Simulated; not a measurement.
# Au2Pd2C2, a composed functional: a self-consistent calculation at fixed positions

Program: an electronic-structure code (development build), plane waves with its own PAW datasets. The cell is a known structure type with other elements put in, at an estimated volume. It was generated, and needn't be a real material.

## Input

Lengths are in Å, energies in eV and positions fractional. Keys for the starting density, mixing and convergence are left out.

```yaml
crystal:
  lattice:
    - [1.81107527, 3.13687136, 0.0]
    - [-1.81107527, 3.13687136, 0.0]
    - [0.0, 0.0, 6.59065878]
  atoms:
    - { symbol: Au, position: [0.0, 0.0, 0.5] }
    - { symbol: Au, position: [0.0, 0.0, 0.0] }
    - { symbol: Pd, position: [0.6667, 0.6666, 0.75] }
    - { symbol: Pd, position: [0.3334, 0.3333, 0.25] }
    - { symbol: C, position: [0.3333, 0.3334, 0.75] }
    - { symbol: C, position: [0.6666, 0.6667, 0.25] }
kpoints:
  mp_grid: { grid: [6, 6, 3], shift: [0.0, 0.0, 0.5] }
magnetization:
  spin_polarized: false
scf:
  occupations: { method: fermi_dirac }
  lower_state_search: "off"
hamiltonian:
  pseudopotentials: { kind: paw }
  xc: { exchange: r2scan, correlation: pbe }
basis:
  ecutwfc: 500
```

## Result

- Free energy: -40789.6092 eV per cell, -6798.2682 eV per atom (its zero depends on the PAW datasets)
- Energy extrapolated to zero smearing: -40789.5481 eV per cell
- Valence electrons: 82
- k-points at the start of the run: 26
- Spin: not polarised

Electrons near each atom are the smooth valence density's integral over a sphere (radii in Å: Au 1.40, Pd 1.40, C 1.06). The spheres may overlap, only waves up to 11 Å⁻¹ are summed, and the values aren't ionic charges.

| Atom | Electrons |
|---|---|
| Au 1 | 17.99 |
| Au 2 | 17.99 |
| Pd 3 | 17.86 |
| Pd 4 | 17.86 |
| C 5 | 3.59 |
| C 6 | 3.59 |

Long-wave Fourier components of the smooth valence density, as its integral over the cell times exp(-iG·r), in electrons:

| h k l | d, Å | Re | Im |
|---|---|---|---|
| 0 0 2 | 3.295 | -4.41 | 0.00 |
| 0 1 0 | 3.137 | 9.90 | 0.00 |
| 1 0 0 | 3.137 | 9.90 | 0.00 |
| 1 1 0 | 3.137 | 9.90 | 0.00 |
| 0 1 1 | 2.832 | -15.5 | -0.01 |
| 0 1 -1 | 2.832 | 15.5 | 0.01 |
| 1 0 1 | 2.832 | -15.5 | 0.01 |
| 1 0 -1 | 2.832 | 15.5 | -0.01 |
| 1 1 1 | 2.832 | 15.5 | 0.00 |
| 1 1 -1 | 2.832 | -15.5 | 0.00 |
| 0 1 2 | 2.272 | 27.5 | 0.00 |
| 0 1 -2 | 2.272 | 27.5 | 0.00 |
| 1 0 2 | 2.272 | 27.5 | 0.00 |
| 1 0 -2 | 2.272 | 27.5 | 0.00 |

This state isn't known to be the ground state.
